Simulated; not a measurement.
# PtCl2, PBE: a self-consistent calculation at fixed positions

Program: an electronic-structure code (development build), plane waves with its own PAW datasets. The cell is a known structure type with other elements put in, at an estimated volume. It was generated, and needn't be a real material.

## Input

Lengths are in Å, energies in eV and positions fractional. Keys for the starting density, mixing and convergence are left out.

```yaml
crystal:
  lattice:
    - [3.664269, 0.0, 0.0]
    - [-1.832134, 3.173352, 0.0]
    - [0.0, -2.115565, 5.976109]
  atoms:
    - { symbol: Pt, position: [0.0, 0.0, 0.0] }
    - { symbol: Cl, position: [0.25, 0.5, 0.75] }
    - { symbol: Cl, position: [0.75, 0.5, 0.25] }
kpoints:
  mp_grid: { grid: [6, 6, 3], shift: [0.0, 0.5, 0.0] }
magnetization:
  spin_polarized: false
scf:
  occupations: { method: fermi_dirac }
  lower_state_search: "off"
hamiltonian:
  pseudopotentials: { kind: paw }
  xc: pbe
basis:
  ecutwfc: 420
```

## Result

- Free energy: -14681.7938 eV per cell, -4893.9313 eV per atom (its zero depends on the PAW datasets)
- Energy extrapolated to zero smearing: -14681.6952 eV per cell
- Valence electrons: 32
- k-points at the start of the run: 33
- Spin: not polarised

Electrons near each atom are the smooth valence density's integral over a sphere (radii in Å: Pt 1.40, Cl 1.28). The spheres may overlap, only waves up to 11 Å⁻¹ are summed, and the values aren't ionic charges.

| Atom | Electrons |
|---|---|
| Pt 1 | 16.67 |
| Cl 2 | 6.14 |
| Cl 3 | 6.14 |

Long-wave Fourier components of the smooth valence density, as its integral over the cell times exp(-iG·r), in electrons:

| h k l | d, Å | Re | Im |
|---|---|---|---|
| 0 0 1 | 5.976 | 15.6 | 0.00 |
| 0 1 -1 | 3.125 | 11.2 | 0.00 |
| 1 0 0 | 3.125 | 11.2 | 0.00 |
| 1 -1 0 | 3.125 | 11.2 | 0.00 |
| 0 1 0 | 2.991 | 3.93 | 0.00 |
| 1 -1 1 | 2.991 | 3.93 | 0.00 |
| 1 0 -1 | 2.991 | 3.93 | 0.00 |
| 0 0 2 | 2.988 | 3.95 | 0.00 |
| 0 1 -2 | 2.590 | 14.7 | 0.00 |
| 1 0 1 | 2.590 | 14.7 | 0.00 |
| 1 -1 -1 | 2.590 | 14.7 | 0.00 |
| 0 1 1 | 2.376 | 8.35 | 0.00 |
| 1 0 -2 | 2.376 | 8.35 | 0.00 |
| 1 -1 2 | 2.376 | 8.35 | 0.00 |

This state isn't known to be the ground state.
